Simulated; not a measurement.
# Ag2O2Ru, PBE with spin-orbit coupling: a self-consistent calculation at fixed positions

Program: an electronic-structure code (development build), plane waves with its own PAW datasets. The cell is a known structure type with other elements put in, then strained and with its atoms displaced. It was generated, and needn't be a real material.

## Input

Lengths are in Å, energies in eV and positions fractional. Keys for the starting density, mixing and convergence are left out.

```yaml
crystal:
  lattice:
    - [3.026726, 0.070687, 0.007727]
    - [-1.452146, 2.502492, 0.038622]
    - [-1.471669, 0.945759, 8.205431]
  atoms:
    - { symbol: Ag, position: [0.210991, 0.74168, 0.641144] }
    - { symbol: Ag, position: [0.749894, 0.225037, 0.361555] }
    - { symbol: O, position: [0.441087, 0.629625, 0.124409] }
    - { symbol: O, position: [0.602778, 0.405841, 0.868666] }
    - { symbol: Ru, position: [0.024154, 0.034819, 0.993488], spin: 2, spin_axis: [-0.17541, 0.11273, 0.97802] }
kpoints:
  mp_grid: { grid: [7, 7, 3], shift: [0.0, 0.0, 0.5] }
magnetization:
  noncollinear: true
  spin_orbit: true
scf:
  occupations: { method: fermi_dirac, width: 0.1426 }
hamiltonian:
  pseudopotentials: { kind: paw_fr }
  xc: pbe
basis:
  ecutwfc: 420
```

## Result

- Free energy: -22197.3763 eV per cell, -4439.4753 eV per atom (its zero depends on the PAW datasets)
- Energy extrapolated to zero smearing: -22197.2598 eV per cell
- Valence electrons: 66
- k-points at the start of the run: 147
- Spin: spinor wavefunctions
- Total spin moment of the cell: about (0.0, 0.0, 0.1) μB

Electrons near each atom are the smooth valence density's integral over a sphere (radii in Å: Ag 1.40, O 0.95, Ru 1.40). The spheres may overlap, only waves up to 11 Å⁻¹ are summed, and the values aren't ionic charges. The spin moments are the program's own, under a smooth weight round each atom that overlaps its neighbours', so an atom can show some of a neighbour's spin and they needn't add up to the total.

| Atom | Electrons | Spin moment (x, y, z), μB |
|---|---|---|
| Ag 1 | 18.03 | 0.00, 0.00, 0.00 |
| Ag 2 | 18.01 | 0.00, 0.00, 0.00 |
| O 3 | 5.72 | -0.01, 0.00, 0.02 |
| O 4 | 5.75 | -0.01, 0.00, 0.02 |
| Ru 5 | 15.85 | -0.02, 0.01, 0.07 |

Long-wave Fourier components of the smooth valence density, as its integral over the cell times exp(-iG·r), in electrons:

| h k l | d, Å | Re | Im |
|---|---|---|---|
| 0 0 1 | 8.192 | -0.08 | 0.96 |
| 0 0 2 | 4.096 | 6.03 | 1.04 |
| 0 0 3 | 2.731 | 23.0 | 0.15 |
| 1 0 0 | 2.643 | 4.18 | 0.03 |
| 1 0 -1 | 2.582 | -12.5 | -3.72 |
| 1 -1 -1 | 2.535 | 15.6 | 0.67 |
| 0 1 0 | 2.513 | 3.11 | -0.96 |
| 0 1 1 | 2.499 | -9.93 | -3.03 |
| 1 -1 0 | 2.485 | -10.6 | 0.07 |
| 1 0 1 | 2.454 | 15.1 | 1.64 |
| 1 -1 -2 | 2.362 | 7.72 | 0.62 |
| 0 1 -1 | 2.316 | 14.6 | 0.73 |
| 1 0 -2 | 2.315 | 29.6 | 0.33 |
| 0 1 2 | 2.284 | 30.9 | 0.39 |

This state isn't known to be the ground state.
